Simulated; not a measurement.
# K2Sb2Mn2, PBE: a self-consistent calculation at fixed positions

Program: an electronic-structure code (development build), plane waves with its own PAW datasets. The cell is disordered. It was generated, and needn't be a real material.

## Input

Lengths are in Å, energies in eV and positions fractional. Keys for the starting density, mixing and convergence are left out.

```yaml
crystal:
  lattice:
    - [5.917939, -0.576026, -0.199026]
    - [0.206516, 5.663958, -0.387555]
    - [1.037874, 0.305518, 5.387126]
  atoms:
    - { symbol: K, position: [0.919543, 0.182637, 0.176219] }
    - { symbol: K, position: [0.320681, 0.284805, 0.612396] }
    - { symbol: Sb, position: [0.170187, 0.698805, 0.216718] }
    - { symbol: Sb, position: [0.956384, 0.838269, 0.691827] }
    - { symbol: Mn, position: [0.557221, 0.795928, 0.460792] }
    - { symbol: Mn, position: [0.605373, 0.569094, 0.991586] }
kpoints:
  mp_grid: { grid: [3, 3, 4], shift: [0.5, 0.0, 0.5] }
magnetization:
  spin_polarized: false
scf:
  occupations: { method: fermi_dirac }
  lower_state_search: "off"
hamiltonian:
  pseudopotentials: { kind: paw }
  xc: pbe
basis:
  ecutwfc: 420
```

## Result

- Free energy: -23835.5124 eV per cell, -3972.5854 eV per atom (its zero depends on the PAW datasets)
- Energy extrapolated to zero smearing: -23835.2516 eV per cell
- Valence electrons: 78
- k-points at the start of the run: 18
- Spin: not polarised

Electrons near each atom are the smooth valence density's integral over a sphere (radii in Å: K 1.40, Sb 1.40, Mn 1.40). The spheres may overlap, only waves up to 11 Å⁻¹ are summed, and the values aren't ionic charges.

| Atom | Electrons |
|---|---|
| K 1 | 7.91 |
| K 2 | 7.89 |
| Sb 3 | 13.09 |
| Sb 4 | 13.09 |
| Mn 5 | 14.00 |
| Mn 6 | 13.99 |

Long-wave Fourier components of the smooth valence density, as its integral over the cell times exp(-iG·r), in electrons:

| h k l | d, Å | Re | Im |
|---|---|---|---|
| 1 0 0 | 5.872 | -1.50 | 2.17 |
| 0 1 0 | 5.671 | -4.23 | 27.5 |
| 0 0 1 | 5.433 | -3.73 | -4.89 |
| 1 0 1 | 4.324 | -1.94 | 6.35 |
| 1 -1 0 | 4.203 | 15.8 | 4.93 |
| 1 1 0 | 3.966 | 8.65 | -1.82 |
| 0 1 1 | 3.931 | -11.7 | -0.97 |
| 0 1 -1 | 3.915 | -17.4 | -9.17 |
| 1 0 -1 | 3.720 | 7.99 | 5.21 |
| 1 -1 1 | 3.506 | 14.4 | 13.0 |
| 1 1 1 | 3.375 | 8.59 | -16.0 |
| 1 -1 -1 | 3.169 | -11.3 | -27.0 |
| 1 1 -1 | 3.055 | 24.0 | 1.41 |
| 2 0 0 | 2.936 | 12.5 | -11.4 |

This state isn't known to be the ground state.
